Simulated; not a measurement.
# CoZrNbH2, a composed functional +U: a self-consistent calculation at fixed positions

Program: an electronic-structure code (development build), plane waves with its own PAW datasets. The cell is a stack of two films. It was generated, and needn't be a real material.

## Input

Lengths are in Å, energies in eV and positions fractional. Keys for the starting density, mixing and convergence are left out.

```yaml
crystal:
  lattice:
    - [3.17626, -0.021414, 0.01353]
    - [0.021414, -3.141326, 0.011409]
    - [0.024391, -0.020568, 5.675024]
  atoms:
    - { symbol: Co, position: [0.194931, 0.27429, 0.128987], spin: 3.0 }
    - { symbol: Zr, position: [0.679459, 0.788541, 0.402654], spin: 0.0 }
    - { symbol: Nb, position: [0.7919, 0.17605, 0.868764], spin: 1.0 }
    - { symbol: H, position: [0.777938, 0.691725, 0.670463], spin: 0.0 }
    - { symbol: H, position: [0.295496, 0.169546, 0.661254], spin: 0.0 }
kpoints:
  mp_grid: { grid: [6, 6, 3], shift: [0.5, 0.0, 0.0] }
magnetization:
  spin_polarized: true
scf:
  occupations: { method: cold, width: 0.2705 }
hamiltonian:
  pseudopotentials: { kind: paw }
  xc: { exchange: r2scan, correlation: pbe }
  hubbard:
    projectors: all-electron-ortho-atomic
    sites: [{ species: Co, l: d, u_eff: 3.23 }]
basis:
  ecutwfc: 500
```

## Result

- Free energy: -13915.9824 eV per cell, -2783.1965 eV per atom (its zero depends on the PAW datasets)
- Energy extrapolated to zero smearing: -13915.9876 eV per cell
- Valence electrons: 44
- k-points at the start of the run: 54
- Spin: collinear
- Total spin moment of the cell: about 1.5 μB

Electrons near each atom are the smooth valence density's integral over a sphere (radii in Å: Co 1.39, Zr 1.40, Nb 1.40, H 0.66). The spheres may overlap, only waves up to 11 Å⁻¹ are summed, and the values aren't ionic charges. The spin moments are the program's own, from other spheres that don't overlap.

| Atom | Electrons | Spin moment, μB |
|---|---|---|
| Co 1 | 17.57 | 1.38 |
| Zr 2 | 10.37 | 0.01 |
| Nb 3 | 11.95 | -0.02 |
| H 4 | 0.89 | 0.01 |
| H 5 | 0.69 | 0.01 |

Eigenvalues of the Hubbard occupation matrices (spin up; spin down):

- Co 1 3d: 0.89 0.90 0.93 0.94 0.97; 0.22 0.40 0.82 0.85 0.88

Long-wave Fourier components of the smooth valence density, as its integral over the cell times exp(-iG·r), in electrons:

| h k l | d, Å | Re | Im |
|---|---|---|---|
| 0 0 1 | 5.675 | 9.15 | -7.44 |
| 1 0 0 | 3.176 | 3.52 | 0.50 |
| 0 1 0 | 3.141 | 2.86 | -13.1 |
| 0 0 2 | 2.837 | 0.09 | -1.91 |
| 1 0 1 | 2.781 | -4.07 | -8.40 |
| 1 0 -1 | 2.761 | 15.7 | -7.26 |
| 0 1 1 | 2.756 | -2.22 | -13.5 |
| 0 1 -1 | 2.740 | 1.22 | -18.8 |
| 1 1 0 | 2.248 | -10.8 | -2.18 |
| 1 -1 0 | 2.218 | 9.62 | 9.77 |
| 1 0 2 | 2.125 | -17.0 | -2.58 |
| 0 1 2 | 2.113 | -9.24 | 5.83 |
| 1 0 -2 | 2.107 | 15.4 | 4.82 |
| 1 1 1 | 2.098 | -3.00 | 10.9 |

This state isn't known to be the ground state.
